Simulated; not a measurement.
# NaVO3, r2SCAN +U: a self-consistent calculation at fixed positions

Program: an electronic-structure code (development build), plane waves with its own PAW datasets. The cell is a known structure type with other elements put in, then strained and with its atoms displaced. It was generated, and needn't be a real material.

## Input

Lengths are in Å, energies in eV and positions fractional. Keys for the starting density, mixing and convergence are left out.

```yaml
crystal:
  lattice:
    - [3.758131, 0.040305, 0.016236]
    - [0.040305, 3.758064, 0.045587]
    - [0.016236, 0.045587, 3.754718]
  atoms:
    - { symbol: Na, position: [0.989867, 0.017543, 0.979729] }
    - { symbol: V, position: [0.532287, 0.475419, 0.487067], spin: 2.0 }
    - { symbol: O, position: [0.48582, 0.446725, 0.977294] }
    - { symbol: O, position: [0.014263, 0.491835, 0.499725] }
    - { symbol: O, position: [0.489429, 0.006856, 0.512709] }
kpoints:
  mp_grid: { grid: [5, 5, 5], shift: [0.5, 0.0, 0.5] }
magnetization:
  spin_polarized: true
scf:
  occupations: { method: fermi_dirac }
hamiltonian:
  pseudopotentials: { kind: paw }
  xc: r2scan
  hubbard:
    projectors: all-electron-ortho-atomic
    sites:
      - { species: V, l: d, u_eff: 5.31 }
      - { species: O, l: p, u_eff: 5.55 }
basis:
  ecutwfc: 500
```

## Result

- Free energy: -6103.2023 eV per cell, -1220.6405 eV per atom (its zero depends on the PAW datasets)
- Energy extrapolated to zero smearing: -6103.2023 eV per cell
- Valence electrons: 40
- k-points at the start of the run: 63
- Spin: collinear
- Total spin moment of the cell: about 0.0 μB

Electrons near each atom are the smooth valence density's integral over a sphere (radii in Å: Na 1.40, V 1.40, O 0.95). The spheres may overlap, only waves up to 11 Å⁻¹ are summed, and the values aren't ionic charges. The spin moments are the program's own, from other spheres that don't overlap.

| Atom | Electrons | Spin moment, μB |
|---|---|---|
| Na 1 | 8.29 | 0.00 |
| V 2 | 13.68 | 0.79 |
| O 3 | 5.63 | -0.76 |
| O 4 | 5.86 | -0.08 |
| O 5 | 5.88 | -0.07 |

Long-wave Fourier components of the smooth valence density, as the integral over the cell of the density times exp(-iG·r), in electrons:

| h k l | d, Å | Re | Im |
|---|---|---|---|
| 1 0 0 | 3.757 | -6.66 | 1.06 |
| 0 1 0 | 3.757 | -6.54 | -4.37 |
| 0 0 1 | 3.754 | -7.48 | 1.30 |
| 0 1 1 | 2.688 | 9.83 | 0.69 |
| 1 1 0 | 2.685 | 8.87 | 1.06 |
| 1 0 1 | 2.667 | 9.56 | -0.33 |
| 1 0 -1 | 2.645 | 9.25 | -1.26 |
| 1 -1 0 | 2.629 | 8.64 | -2.35 |
| 0 1 -1 | 2.624 | 9.29 | -1.68 |
| 1 1 1 | 2.208 | 9.25 | 1.71 |
| 1 -1 -1 | 2.165 | 10.1 | 1.71 |
| 1 1 -1 | 2.160 | 9.39 | 0.92 |
| 1 -1 1 | 2.142 | 9.72 | 2.61 |
| 2 0 0 | 1.879 | 18.1 | -1.06 |

This state isn't known to be the ground state.
